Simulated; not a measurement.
# Eu2O2I2, PBE: a self-consistent calculation at fixed positions

Program: an electronic-structure code (development build), plane waves with its own PAW datasets. The cell is strained, with displaced atoms. It was generated, and needn't be a real material.

## Input

Lengths are in Å, energies in eV and positions fractional. Keys for the starting density, mixing and convergence are left out.

```yaml
crystal:
  lattice:
    - [4.134474, 0.031245, -0.048283]
    - [0.031245, 4.095856, -0.180624]
    - [-0.111076, -0.415529, 9.261853]
  atoms:
    - { symbol: Eu, position: [0.983769, 0.491387, 0.130221] }
    - { symbol: Eu, position: [0.488757, 0.982489, 0.864599] }
    - { symbol: O, position: [0.071709, 0.040386, 0.999537] }
    - { symbol: O, position: [0.541837, 0.547951, 0.019911] }
    - { symbol: I, position: [0.948776, 0.599471, 0.694034] }
    - { symbol: I, position: [0.590558, 0.034417, 0.308136] }
kpoints:
  mp_grid: { grid: [4, 5, 2], shift: [0.5, 0.5, 0.0] }
magnetization:
  spin_polarized: false
scf:
  occupations: { method: fermi_dirac }
  lower_state_search: "off"
hamiltonian:
  pseudopotentials: { kind: paw }
  xc: pbe
basis:
  ecutwfc: 420
```

## Result

- Free energy: -33689.1914 eV per cell, -5614.8652 eV per atom (its zero depends on the PAW datasets)
- Energy extrapolated to zero smearing: -33688.4228 eV per cell
- Valence electrons: 80
- k-points at the start of the run: 20
- Spin: not polarised

Electrons near each atom are the smooth valence density's integral over a sphere (radii in Å: Eu 1.40, O 0.95, I 1.40). The spheres may overlap, only waves up to 11 Å⁻¹ are summed, and the values aren't ionic charges.

| Atom | Electrons |
|---|---|
| Eu 1 | 14.90 |
| Eu 2 | 14.81 |
| O 3 | 5.66 |
| O 4 | 5.64 |
| I 5 | 15.19 |
| I 6 | 15.16 |

Long-wave Fourier components of the smooth valence density, as its integral over the cell times exp(-iG·r), in electrons:

| h k l | d, Å | Re | Im |
|---|---|---|---|
| 0 0 1 | 9.233 | 21.6 | -0.34 |
| 0 0 2 | 4.616 | -11.9 | -1.10 |
| 1 0 0 | 4.133 | 0.98 | 10.4 |
| 0 1 0 | 4.083 | 2.14 | 5.61 |
| 0 1 -1 | 3.863 | 9.38 | 1.83 |
| 1 0 -1 | 3.805 | -4.50 | -8.31 |
| 1 0 1 | 3.741 | 3.74 | -0.26 |
| 0 1 1 | 3.618 | -11.0 | -3.45 |
| 0 1 -2 | 3.203 | -5.91 | -37.0 |
| 1 0 -2 | 3.115 | -0.92 | 23.2 |
| 0 0 3 | 3.078 | 11.2 | -2.81 |
| 1 0 2 | 3.045 | -0.17 | -37.7 |
| 0 1 2 | 2.932 | 2.45 | 28.6 |
| 1 1 0 | 2.925 | -27.8 | 1.50 |

This state isn't known to be the ground state.
